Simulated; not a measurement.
# Cs2Ru6Se4, r2SCAN: a self-consistent calculation at fixed positions

Program: an electronic-structure code (development build), plane waves with its own PAW datasets. The cell is a known structure type with other elements put in, then strained and with its atoms displaced. It was generated, and needn't be a real material.

## Input

Lengths are in Å, energies in eV and positions fractional. Keys for the starting density, mixing and convergence are left out.

```yaml
crystal:
  lattice:
    - [0.003211, 4.145818, 0.006847]
    - [7.839902, -2.066857, -0.010232]
    - [3.283008, -0.010418, -7.908004]
  atoms:
    - { symbol: Cs, position: [0.130388, 0.273081, 0.950425] }
    - { symbol: Cs, position: [0.860241, 0.724845, 0.046786] }
    - { symbol: Ru, position: [0.596753, 0.184669, 0.362594] }
    - { symbol: Ru, position: [0.409341, 0.821354, 0.631848] }
    - { symbol: Se, position: [0.518979, 0.033088, 0.772933] }
    - { symbol: Se, position: [0.498354, 0.964418, 0.22726] }
    - { symbol: Ru, position: [0.053769, 0.115113, 0.60446] }
    - { symbol: Ru, position: [0.947357, 0.890034, 0.401181] }
    - { symbol: Se, position: [0.1892, 0.392636, 0.309269] }
    - { symbol: Se, position: [0.809702, 0.611889, 0.681863] }
    - { symbol: Ru, position: [0.695679, 0.377849, 0.558253] }
    - { symbol: Ru, position: [0.314978, 0.618116, 0.440518] }
kpoints:
  mp_grid: { grid: [5, 3, 3], shift: [0.0, 0.0, 0.0] }
magnetization:
  spin_polarized: false
scf:
  occupations: { method: fermi_dirac }
  lower_state_search: "off"
hamiltonian:
  pseudopotentials: { kind: paw }
  xc: r2scan
basis:
  ecutwfc: 500
```

## Result

- Free energy: -68629.1864 eV per cell, -5719.0989 eV per atom (its zero depends on the PAW datasets)
- Energy extrapolated to zero smearing: -68628.9741 eV per cell
- Valence electrons: 178
- k-points at the start of the run: 23
- Spin: not polarised

Electrons near each atom are the smooth valence density's integral over a sphere (radii in Å: Cs 1.40, Ru 1.40, Se 1.40). The spheres may overlap, only waves up to 11 Å⁻¹ are summed, and the values aren't ionic charges.

| Atom | Electrons |
|---|---|
| Cs 1 | 6.73 |
| Cs 2 | 6.73 |
| Ru 3 | 15.17 |
| Ru 4 | 15.19 |
| Se 5 | 15.38 |
| Se 6 | 15.34 |
| Ru 7 | 15.14 |
| Ru 8 | 15.15 |
| Se 9 | 15.23 |
| Se 10 | 15.24 |
| Ru 11 | 15.14 |
| Ru 12 | 15.11 |

Long-wave Fourier components of the smooth valence density, as its integral over the cell times exp(-iG·r), in electrons:

| h k l | d, Å | Re | Im |
|---|---|---|---|
| 0 0 1 | 7.905 | -64.0 | -0.23 |
| 0 1 0 | 7.240 | 17.0 | -0.32 |
| 0 1 1 | 6.796 | -3.11 | 0.70 |
| 0 1 -1 | 4.540 | 12.8 | -1.32 |
| 0 1 2 | 4.217 | -6.06 | 1.36 |
| 1 0 0 | 3.989 | -15.7 | 2.18 |
| 1 -1 0 | 3.983 | -18.2 | 2.54 |
| 0 0 2 | 3.953 | -12.8 | -1.03 |
| 0 2 1 | 3.908 | 23.0 | -0.77 |
| 1 -1 -1 | 3.724 | -14.3 | 0.02 |
| 1 0 1 | 3.718 | -12.9 | 0.03 |
| 0 2 0 | 3.620 | 9.02 | 0.59 |
| 1 0 -1 | 3.422 | 14.8 | -1.20 |
| 1 -1 1 | 3.411 | 18.3 | 0.44 |

This state isn't known to be the ground state.
